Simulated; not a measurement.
# Fe2S4Li2, PBE: a self-consistent calculation at fixed positions

Program: an electronic-structure code (development build), plane waves with its own PAW datasets. The cell is a known structure type with other elements put in, at an estimated volume. It was generated, and needn't be a real material.

## Input

Lengths are in Å, energies in eV and positions fractional. Keys for the starting density, mixing and convergence are left out.

```yaml
crystal:
  lattice:
    - [0.0, 5.44921363, 0.0]
    - [-1.57305327, 0.90820525, 6.5880846]
    - [1.57305327, 0.90820525, 6.5880846]
  atoms:
    - { symbol: Fe, position: [0.0, 0.0, 0.0], spin: 4.0 }
    - { symbol: Fe, position: [0.5, 0.5, 0.5], spin: 4.0 }
    - { symbol: S, position: [0.195, 0.415, 0.415], spin: 0.0 }
    - { symbol: S, position: [0.695, 0.915, 0.915], spin: 0.0 }
    - { symbol: Li, position: [0.085, 0.745, 0.745], spin: 0.0 }
    - { symbol: Li, position: [0.585, 0.245, 0.245], spin: 0.0 }
    - { symbol: S, position: [0.3, 0.1, 0.1], spin: 0.0 }
    - { symbol: S, position: [0.8, 0.6, 0.6], spin: 0.0 }
kpoints:
  mp_grid: { grid: [4, 6, 6], shift: [0.0, 0.5, 0.5] }
magnetization:
  spin_polarized: true
scf:
  occupations: { method: fermi_dirac, width: 0.1454 }
hamiltonian:
  pseudopotentials: { kind: paw }
  xc: pbe
basis:
  ecutwfc: 420
```

## Result

- Free energy: -12982.7864 eV per cell, -1622.8483 eV per atom (its zero depends on the PAW datasets)
- Energy extrapolated to zero smearing: -12982.5784 eV per cell
- Valence electrons: 62
- k-points at the start of the run: 45
- Spin: collinear
- Total spin moment of the cell: about 1.7 μB

Electrons near each atom are the smooth valence density's integral over a sphere (radii in Å: Fe 1.40, S 1.32, Li 1.40). The spheres may overlap, only waves up to 11 Å⁻¹ are summed, and the values aren't ionic charges. The spin moments are the program's own, from other spheres that don't overlap.

| Atom | Electrons | Spin moment, μB |
|---|---|---|
| Fe 1 | 16.87 | 0.71 |
| Fe 2 | 16.87 | 0.71 |
| S 3 | 5.75 | 0.01 |
| S 4 | 5.75 | 0.01 |
| Li 5 | 2.55 | 0.00 |
| Li 6 | 2.55 | 0.00 |
| S 7 | 5.59 | 0.05 |
| S 8 | 5.59 | 0.05 |

Long-wave Fourier components of the smooth valence density, as the integral over the cell of the density times exp(-iG·r), in electrons:

| h k l | d, Å | Re | Im |
|---|---|---|---|
| 0 1 1 | 6.588 | 32.5 | -1.11 |
| 0 2 2 | 3.294 | 19.6 | 2.12 |
| 1 0 1 | 2.699 | 16.3 | 3.31 |
| 1 1 0 | 2.699 | 16.3 | 3.31 |
| 2 0 0 | 2.699 | 16.3 | -3.31 |
| 1 0 -1 | 2.627 | 21.5 | -2.79 |
| 1 -1 0 | 2.627 | 21.5 | -2.79 |
| 2 1 1 | 2.627 | 21.5 | 2.79 |
| 1 1 2 | 2.386 | 12.8 | -2.24 |
| 1 2 1 | 2.386 | 12.8 | -2.24 |
| 2 -1 -1 | 2.386 | 12.8 | 2.24 |
| 2 2 2 | 2.243 | 25.5 | -3.33 |
| 1 -2 -1 | 2.243 | 25.5 | 3.33 |
| 1 -1 -2 | 2.243 | 25.5 | 3.33 |

This state isn't known to be the ground state.
